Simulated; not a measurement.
# Na2Nb2Hg6, HSE06: a self-consistent calculation at fixed positions

Program: an electronic-structure code (development build), plane waves with its own PAW datasets. The cell is a known structure type with other elements put in, then strained and with its atoms displaced. It was generated, and needn't be a real material.

## Input

Lengths are in Å, energies in eV and positions fractional. Keys for the starting density, mixing and convergence are left out.

```yaml
crystal:
  lattice:
    - [3.310365, 5.748605, -0.002054]
    - [-3.301581, 5.743533, -0.010653]
    - [0.00546, -3.837868, 6.469068]
  atoms:
    - { symbol: Na, position: [0.366659, 0.344182, 0.074262] }
    - { symbol: Na, position: [0.637279, 0.638158, 0.931114] }
    - { symbol: Nb, position: [0.14133, 0.14936, 0.436639] }
    - { symbol: Nb, position: [0.850802, 0.844559, 0.548163] }
    - { symbol: Hg, position: [0.559614, 0.976588, 0.725454] }
    - { symbol: Hg, position: [0.189898, 0.544268, 0.708014] }
    - { symbol: Hg, position: [0.975243, 0.192118, 0.707842] }
    - { symbol: Hg, position: [0.452413, 0.011202, 0.286139] }
    - { symbol: Hg, position: [0.806221, 0.454753, 0.286144] }
    - { symbol: Hg, position: [0.017145, 0.81617, 0.28469] }
kpoints:
  mp_grid: { grid: [2, 2, 2], shift: [0, 0, 0] }
magnetization:
  spin_polarized: false
scf:
  occupations: { method: fermi_dirac, width: 0.1439 }
hamiltonian:
  pseudopotentials: { kind: paw }
  xc: hse06
basis:
  ecutwfc: 420
```

## Result

The hybrid ran on the mesh above. Its free energy and density were then corrected to a 3×4×3 mesh, by adding the change that a PBE run showed between the two meshes.

- Free energy: -94970.9551 eV per cell, -9497.0955 eV per atom (its zero depends on the PAW datasets)
- Valence electrons: 164
- k-points at the start of the run: 8
- Spin: not polarised

Electrons near each atom are the smooth valence density's integral over a sphere (radii in Å: Na 1.40, Nb 1.40, Hg 1.40). The spheres may overlap, only waves up to 11 Å⁻¹ are summed, and the values aren't ionic charges.

| Atom | Electrons |
|---|---|
| Na 1 | 8.32 |
| Na 2 | 8.34 |
| Nb 3 | 11.98 |
| Nb 4 | 11.96 |
| Hg 5 | 18.82 |
| Hg 6 | 18.89 |
| Hg 7 | 18.85 |
| Hg 8 | 18.92 |
| Hg 9 | 18.94 |
| Hg 10 | 18.90 |

Long-wave Fourier components of the smooth valence density, as its integral over the cell times exp(-iG·r), in electrons:

| h k l | d, Å | Re | Im |
|---|---|---|---|
| 0 0 1 | 6.465 | -30.1 | -1.36 |
| 1 1 -1 | 5.513 | 18.0 | 0.62 |
| 1 0 0 | 5.501 | 16.3 | 2.64 |
| 0 1 0 | 5.488 | 16.7 | 0.56 |
| 0 1 -1 | 4.939 | -26.9 | 1.09 |
| 1 1 0 | 4.939 | -27.4 | -0.49 |
| 1 0 -1 | 4.934 | -29.9 | 0.29 |
| 1 1 -2 | 3.710 | -15.4 | 1.79 |
| 1 0 1 | 3.705 | -18.0 | -0.09 |
| 0 1 1 | 3.695 | -12.3 | -1.50 |
| 2 1 -1 | 3.317 | -8.98 | 1.08 |
| 1 2 -1 | 3.312 | -4.16 | 3.31 |
| 1 -1 0 | 3.306 | -4.88 | 1.20 |
| 0 0 2 | 3.232 | -51.7 | 0.60 |

This state isn't known to be the ground state.
